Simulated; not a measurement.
# Ga2As2P, PBEsol: a self-consistent calculation at fixed positions

Program: an electronic-structure code (development build), plane waves with its own PAW datasets. The cell is a crystal's, with a point defect. It was generated, and needn't be a real material.

## Input

Lengths are in Å, energies in eV and positions fractional. Keys for the starting density, mixing and convergence are left out.

```yaml
crystal:
  lattice:
    - [-3.166491, 5.957572, 3.02086]
    - [3.183213, -0.005582, 3.048745]
    - [3.149423, 2.956147, 0.028209]
  atoms:
    - { symbol: Ga, position: [0.986044, 0.028443, 0.978068] }
    - { symbol: Ga, position: [0.471495, 0.500368, 0.02979] }
    - { symbol: As, position: [0.127843, 0.393629, 0.20421] }
    - { symbol: As, position: [0.636095, 0.878871, 0.231867] }
    - { symbol: P, position: [0.274314, 0.590713, 0.546955] }
kpoints:
  mp_grid: { grid: [3, 5, 5], shift: [0.0, 0.5, 0.5] }
magnetization:
  spin_polarized: false
scf:
  occupations: { method: fermi_dirac }
  lower_state_search: "off"
hamiltonian:
  pseudopotentials: { kind: paw }
  xc: pbesol
basis:
  ecutwfc: 420
```

## Result

- Free energy: -17850.6542 eV per cell, -3570.1308 eV per atom (its zero depends on the PAW datasets)
- Energy extrapolated to zero smearing: -17850.6088 eV per cell
- Valence electrons: 61
- k-points at the start of the run: 38
- Spin: not polarised

Electrons near each atom are the smooth valence density's integral over a sphere (radii in Å: Ga 1.40, As 1.40, P 1.39). The spheres may overlap, only waves up to 11 Å⁻¹ are summed, and the values aren't ionic charges.

| Atom | Electrons |
|---|---|
| Ga 1 | 11.98 |
| Ga 2 | 11.99 |
| As 3 | 14.20 |
| As 4 | 13.95 |
| P 5 | 4.50 |

Long-wave Fourier components of the smooth valence density, as its integral over the cell times exp(-iG·r), in electrons:

| h k l | d, Å | Re | Im |
|---|---|---|---|
| 1 0 0 | 7.043 | 0.02 | -4.69 |
| 0 1 1 | 3.782 | 1.33 | -1.24 |
| 0 1 0 | 3.669 | -2.91 | 0.35 |
| 1 0 1 | 3.590 | 2.83 | 2.98 |
| 1 -1 0 | 3.541 | 17.6 | 28.4 |
| 1 1 1 | 3.533 | 15.6 | 21.1 |
| 2 0 0 | 3.521 | 14.6 | -16.1 |
| 0 0 1 | 3.490 | 21.4 | -21.2 |
| 1 -1 -1 | 3.162 | -1.29 | 6.65 |
| 1 1 0 | 3.027 | -0.89 | 4.43 |
| 2 0 1 | 2.969 | -0.76 | 1.12 |
| 2 -1 0 | 2.822 | 0.14 | 1.69 |
| 1 0 -1 | 2.808 | 0.97 | -3.09 |
| 2 1 1 | 2.767 | -1.80 | 2.22 |

This state isn't known to be the ground state.
